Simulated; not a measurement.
# HgTiAs, PBE: a self-consistent calculation at fixed positions

Program: an electronic-structure code (development build), plane waves with its own PAW datasets. The cell is a known structure type with other elements put in, then strained and with its atoms displaced. It was generated, and needn't be a real material.

## Input

Lengths are in Å, energies in eV and positions fractional. Keys for the starting density, mixing and convergence are left out.

```yaml
crystal:
  lattice:
    - [-0.019182, 3.162895, 3.040947]
    - [3.245607, -0.061354, 3.083119]
    - [3.302119, 3.261579, -0.117866]
  atoms:
    - { symbol: Hg, position: [0.279269, 0.305543, 0.203779] }
    - { symbol: Ti, position: [0.950319, 0.068989, 0.00669] }
    - { symbol: As, position: [0.48697, 0.486846, 0.510877] }
kpoints:
  mp_grid: { grid: [5, 5, 5], shift: [0.5, 0.5, 0.5] }
magnetization:
  spin_polarized: false
scf:
  occupations: { method: fermi_dirac }
  lower_state_search: "off"
hamiltonian:
  pseudopotentials: { kind: paw }
  xc: pbe
basis:
  ecutwfc: 420
```

## Result

- Free energy: -21167.4575 eV per cell, -7055.8192 eV per atom (its zero depends on the PAW datasets)
- Energy extrapolated to zero smearing: -21167.3821 eV per cell
- Valence electrons: 47
- k-points at the start of the run: 63
- Spin: not polarised

Electrons near each atom are the smooth valence density's integral over a sphere (radii in Å: Hg 1.40, Ti 1.40, As 1.40). The spheres may overlap, only waves up to 11 Å⁻¹ are summed, and the values aren't ionic charges.

| Atom | Electrons |
|---|---|
| Hg 1 | 18.91 |
| Ti 2 | 10.72 |
| As 3 | 14.00 |

Long-wave Fourier components of the smooth valence density, as its integral over the cell times exp(-iG·r), in electrons:

| h k l | d, Å | Re | Im |
|---|---|---|---|
| 0 0 1 | 3.817 | 1.27 | -13.7 |
| 0 1 0 | 3.729 | -8.67 | -18.2 |
| 1 0 0 | 3.662 | -5.98 | -12.4 |
| 1 1 1 | 3.631 | 0.40 | 11.4 |
| 0 1 1 | 3.283 | 4.10 | -2.69 |
| 1 0 1 | 3.240 | 4.73 | 0.80 |
| 1 1 0 | 3.117 | 6.44 | 7.32 |
| 1 1 2 | 2.318 | 23.5 | -0.51 |
| 0 1 -1 | 2.305 | 21.0 | -6.65 |
| 1 -1 0 | 2.294 | 21.5 | 5.42 |
| 1 0 -1 | 2.287 | 21.7 | -1.10 |
| 1 2 1 | 2.235 | 19.9 | -6.81 |
| 2 1 1 | 2.192 | 21.0 | -1.49 |
| 0 1 2 | 1.996 | -4.65 | 5.44 |

This state isn't known to be the ground state.
